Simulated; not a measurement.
# O6Pb2TeIr, PBE: a self-consistent calculation at fixed positions

Program: an electronic-structure code (development build), plane waves with its own PAW datasets. The cell is a slab in vacuum. It was generated, and needn't be a real material.

## Input

Lengths are in Å, energies in eV and positions fractional. Keys for the starting density, mixing and convergence are left out.

```yaml
crystal:
  lattice:
    - [5.682341, 0.0, 0.0]
    - [-0.098049, 5.63426, 0.0]
    - [0.0, 0.0, 16.733082]
  atoms:
    - { symbol: O, position: [0.895085, 0.106136, 0.186612] }
    - { symbol: O, position: [0.140042, 0.362327, 0.061302] }
    - { symbol: O, position: [0.398004, 0.635059, 0.173] }
    - { symbol: O, position: [0.643679, 0.851052, 0.051913] }
    - { symbol: O, position: [0.639704, 0.383334, 0.053896] }
    - { symbol: O, position: [0.129583, 0.861875, 0.060564] }
    - { symbol: Pb, position: [0.900381, 0.627213, 0.180952] }
    - { symbol: Pb, position: [0.388505, 0.115149, 0.17613] }
    - { symbol: Te, position: [0.402884, 0.621347, 0.067073] }
    - { symbol: Ir, position: [0.884315, 0.114344, 0.057413] }
kpoints:
  mp_grid: { grid: [3, 3, 1], shift: [0.0, 0.0, 0.0] }
magnetization:
  spin_polarized: false
scf:
  occupations: { method: fermi_dirac }
  lower_state_search: "off"
hamiltonian:
  pseudopotentials: { kind: paw }
  xc: pbe
basis:
  ecutwfc: 420
```

## Result

- Free energy: -46122.6317 eV per cell, -4612.2632 eV per atom (its zero depends on the PAW datasets)
- Energy extrapolated to zero smearing: -46122.5582 eV per cell
- Valence electrons: 97
- k-points at the start of the run: 5
- Spin: not polarised

Electrons near each atom are the smooth valence density's integral over a sphere (radii in Å: O 0.95, Pb 1.40, Te 1.40, Ir 1.40). The spheres may overlap, only waves up to 11 Å⁻¹ are summed, and the values aren't ionic charges.

| Atom | Electrons |
|---|---|
| O 1 | 5.44 |
| O 2 | 5.64 |
| O 3 | 5.78 |
| O 4 | 5.75 |
| O 5 | 5.69 |
| O 6 | 5.64 |
| Pb 7 | 11.72 |
| Pb 8 | 11.73 |
| Te 9 | 15.17 |
| Ir 10 | 16.03 |

Long-wave Fourier components of the smooth valence density, as its integral over the cell times exp(-iG·r), in electrons:

| h k l | d, Å | Re | Im |
|---|---|---|---|
| 0 0 1 | 16.733 | 69.2 | -55.8 |
| 0 0 2 | 8.367 | 16.0 | -65.2 |
| 1 0 0 | 5.681 | 0.71 | 1.67 |
| 0 1 0 | 5.634 | 1.62 | 1.82 |
| 0 0 3 | 5.578 | -11.3 | -36.8 |
| 1 0 1 | 5.380 | -0.33 | 1.09 |
| 1 0 -1 | 5.380 | 0.22 | 2.21 |
| 0 1 1 | 5.340 | 2.62 | 0.16 |
| 0 1 -1 | 5.340 | -0.73 | 1.76 |
| 1 0 2 | 4.700 | -1.51 | 2.79 |
| 1 0 -2 | 4.700 | 0.15 | 1.66 |
| 0 1 2 | 4.673 | 1.99 | -1.06 |
| 0 1 -2 | 4.673 | -1.93 | -0.61 |
| 0 0 4 | 4.183 | -2.93 | -15.2 |

This state isn't known to be the ground state.
